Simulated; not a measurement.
# Pd2SrAs2, r2SCAN: a self-consistent calculation at fixed positions

Program: an electronic-structure code (development build), plane waves with its own PAW datasets. The cell is a known structure type with other elements put in, at an estimated volume. It was generated, and needn't be a real material.

## Input

Lengths are in Å, energies in eV and positions fractional. Keys for the starting density, mixing and convergence are left out.

```yaml
crystal:
  lattice:
    - [0.0, 4.35157532, 0.0]
    - [4.35157532, 0.0, 0.0]
    - [2.17578766, 2.17578766, -5.25684163]
  atoms:
    - { symbol: Pd, position: [0.75, 0.25, 0.5] }
    - { symbol: Pd, position: [0.25, 0.75, 0.5] }
    - { symbol: Sr, position: [0.0, 0.0, 0.0] }
    - { symbol: As, position: [0.375, 0.375, 0.25] }
    - { symbol: As, position: [0.625, 0.625, 0.75] }
kpoints:
  mp_grid: { grid: [5, 5, 4], shift: [0.0, 0.0, 0.0] }
magnetization:
  spin_polarized: false
scf:
  occupations: { method: fermi_dirac, width: 0.0118 }
  lower_state_search: "off"
hamiltonian:
  pseudopotentials: { kind: paw }
  xc: r2scan
basis:
  ecutwfc: 500
```

## Result

- Free energy: -27259.9342 eV per cell, -5451.9868 eV per atom (its zero depends on the PAW datasets)
- Energy extrapolated to zero smearing: -27259.9334 eV per cell
- Valence electrons: 76
- k-points at the start of the run: 33
- Spin: not polarised

Electrons near each atom are the smooth valence density's integral over a sphere (radii in Å: Pd 1.40, Sr 1.40, As 1.40). The spheres may overlap, only waves up to 11 Å⁻¹ are summed, and the values aren't ionic charges.

| Atom | Electrons |
|---|---|
| Pd 1 | 17.43 |
| Pd 2 | 17.43 |
| Sr 3 | 8.05 |
| As 4 | 14.24 |
| As 5 | 14.24 |

Long-wave Fourier components of the smooth valence density, as its integral over the cell times exp(-iG·r), in electrons:

| h k l | d, Å | Re | Im |
|---|---|---|---|
| 0 0 1 | 5.257 | -23.6 | 0.00 |
| 0 1 0 | 4.021 | -10.5 | 0.00 |
| 0 1 1 | 4.021 | -10.5 | 0.00 |
| 1 0 0 | 4.021 | -10.5 | 0.00 |
| 1 0 1 | 4.021 | -10.5 | 0.00 |
| 1 1 1 | 3.077 | 1.28 | 0.00 |
| 1 -1 0 | 3.077 | 1.26 | 0.00 |
| 0 1 2 | 2.729 | 17.3 | 0.00 |
| 0 1 -1 | 2.729 | 17.3 | 0.00 |
| 1 0 2 | 2.729 | 17.3 | 0.00 |
| 1 0 -1 | 2.729 | 17.3 | 0.00 |
| 1 1 0 | 2.656 | 25.0 | 0.00 |
| 1 1 2 | 2.656 | 24.9 | 0.00 |
| 1 -1 1 | 2.656 | 24.9 | 0.00 |

This state isn't known to be the ground state.
